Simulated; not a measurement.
# La2Au6, r2SCAN: a self-consistent calculation at fixed positions

Program: an electronic-structure code (development build), plane waves with its own PAW datasets. The cell is a known structure type with other elements put in, at an estimated volume. It was generated, and needn't be a real material.

## Input

Lengths are in Å, energies in eV and positions fractional. Keys for the starting density, mixing and convergence are left out.

```yaml
crystal:
  lattice:
    - [6.151413, 0.0, 0.0]
    - [0.0, 5.069258, 0.0]
    - [0.0, 0.0, 5.222529]
  atoms:
    - { symbol: La, position: [0.0, 0.0, 0.655] }
    - { symbol: La, position: [0.5, 0.5, 0.345] }
    - { symbol: Au, position: [0.25, 0.0, 0.155] }
    - { symbol: Au, position: [0.75, 0.0, 0.155] }
    - { symbol: Au, position: [0.75, 0.5, 0.845] }
    - { symbol: Au, position: [0.25, 0.5, 0.845] }
    - { symbol: Au, position: [0.0, 0.5, 0.345] }
    - { symbol: Au, position: [0.5, 0.0, 0.655] }
kpoints:
  mp_grid: { grid: [3, 4, 4], shift: [0.0, 0.5, 0.5] }
magnetization:
  spin_polarized: false
scf:
  occupations: { method: fermi_dirac }
  lower_state_search: "off"
hamiltonian:
  pseudopotentials: { kind: paw }
  xc: r2scan
basis:
  ecutwfc: 500
```

## Result

- Free energy: -91515.6336 eV per cell, -11439.4542 eV per atom (its zero depends on the PAW datasets)
- Energy extrapolated to zero smearing: -91515.5936 eV per cell
- Valence electrons: 136
- k-points at the start of the run: 8
- Spin: not polarised

Electrons near each atom are the smooth valence density's integral over a sphere (radii in Å: La 1.40, Au 1.40). The spheres may overlap, only waves up to 11 Å⁻¹ are summed, and the values aren't ionic charges.

| Atom | Electrons |
|---|---|
| La 1 | 8.32 |
| La 2 | 8.32 |
| Au 3 | 17.93 |
| Au 4 | 17.93 |
| Au 5 | 17.93 |
| Au 6 | 17.93 |
| Au 7 | 17.94 |
| Au 8 | 17.94 |

Long-wave Fourier components of the smooth valence density, as its integral over the cell times exp(-iG·r), in electrons:

| h k l | d, Å | Re | Im |
|---|---|---|---|
| 0 0 1 | 5.223 | 9.53 | 0.00 |
| 1 0 1 | 3.981 | 0.00 | -13.9 |
| 1 0 -1 | 3.981 | 0.00 | 13.9 |
| 1 1 0 | 3.912 | -16.7 | 0.00 |
| 1 -1 0 | 3.912 | -16.7 | 0.00 |
| 0 1 1 | 3.638 | 0.00 | -13.8 |
| 0 1 -1 | 3.638 | 0.00 | 13.8 |
| 1 1 1 | 3.131 | 8.96 | 0.00 |
| 1 1 -1 | 3.131 | 8.96 | 0.00 |
| 1 -1 1 | 3.131 | 8.96 | 0.00 |
| 1 -1 -1 | 3.131 | 8.96 | 0.00 |
| 2 0 0 | 3.076 | -15.6 | 0.00 |
| 2 0 1 | 2.650 | -38.6 | 0.00 |
| 2 0 -1 | 2.650 | -38.6 | 0.00 |

This state isn't known to be the ground state.
